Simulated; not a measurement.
# CaSnB2O6, r2SCAN: a self-consistent calculation at fixed positions

Program: an electronic-structure code (development build), plane waves with its own PAW datasets. The cell is a slab in vacuum. It was generated, and needn't be a real material.

## Input

Lengths are in Å, energies in eV and positions fractional. Keys for the starting density, mixing and convergence are left out.

```yaml
crystal:
  lattice:
    - [4.899832, 0.0, 0.0]
    - [2.505575, 5.776257, 0.0]
    - [0.0, 0.0, 20.18380934]
  atoms:
    - { symbol: Ca, position: [0.959034, 0.963953, 0.43123263] }
    - { symbol: Sn, position: [0.277809, 0.358472, 0.52975582] }
    - { symbol: B, position: [0.624601, 0.631949, 0.48095391] }
    - { symbol: B, position: [0.922799, 0.091884, 0.57887038] }
    - { symbol: O, position: [0.471126, 0.591714, 0.52901705] }
    - { symbol: O, position: [0.908142, 0.646563, 0.48463207] }
    - { symbol: O, position: [0.463993, 0.705662, 0.42112962] }
    - { symbol: O, position: [0.046948, 0.14299, 0.52812195] }
    - { symbol: O, position: [0.630405, 0.083014, 0.57324784] }
    - { symbol: O, position: [0.417313, 0.237236, 0.44142485] }
kpoints:
  mp_grid: { grid: [4, 3, 1], shift: [0.5, 0.0, 0.0] }
magnetization:
  spin_polarized: false
scf:
  occupations: { method: gaussian, width: 0.0434 }
  lower_state_search: "off"
hamiltonian:
  pseudopotentials: { kind: paw }
  xc: r2scan
efield:
  axis: 3
  dipole_correction: true
basis:
  ecutwfc: 500
```

## Result

- Free energy: -11585.2839 eV per cell, -1158.5284 eV per atom (its zero depends on the PAW datasets)
- Energy extrapolated to zero smearing: -11585.2821 eV per cell
- Valence electrons: 66
- k-points at the start of the run: 6
- Spin: not polarised

Electrons near each atom are the smooth valence density's integral over a sphere (radii in Å: Ca 1.40, Sn 1.40, B 1.15, O 0.95). The spheres may overlap, only waves up to 11 Å⁻¹ are summed, and the values aren't ionic charges.

| Atom | Electrons |
|---|---|
| Ca 1 | 8.33 |
| Sn 2 | 12.51 |
| B 3 | 5.23 |
| B 4 | 4.16 |
| O 5 | 5.94 |
| O 6 | 5.80 |
| O 7 | 5.75 |
| O 8 | 5.93 |
| O 9 | 5.72 |
| O 10 | 5.60 |

Long-wave Fourier components of the smooth valence density, as its integral over the cell times exp(-iG·r), in electrons:

| h k l | d, Å | Re | Im |
|---|---|---|---|
| 0 0 1 | 20.184 | -61.8 | -1.35 |
| 0 0 2 | 10.092 | 50.4 | 2.00 |
| 0 0 3 | 6.728 | -34.6 | -1.46 |
| 0 1 0 | 5.776 | -0.12 | -6.33 |
| 0 1 1 | 5.553 | 6.67 | 5.63 |
| 0 1 -1 | 5.553 | -4.33 | 6.66 |
| 0 0 4 | 5.046 | 18.1 | -0.45 |
| 0 1 2 | 5.013 | -13.7 | -4.34 |
| 0 1 -2 | 5.013 | 5.76 | -6.82 |
| 1 1 0 | 4.526 | 1.46 | 8.90 |
| 1 0 0 | 4.495 | -4.40 | -5.82 |
| 1 1 1 | 4.417 | -2.47 | -10.2 |
| 1 1 -1 | 4.417 | 1.03 | -6.35 |
| 1 0 1 | 4.388 | 3.42 | 5.75 |

This state isn't known to be the ground state.
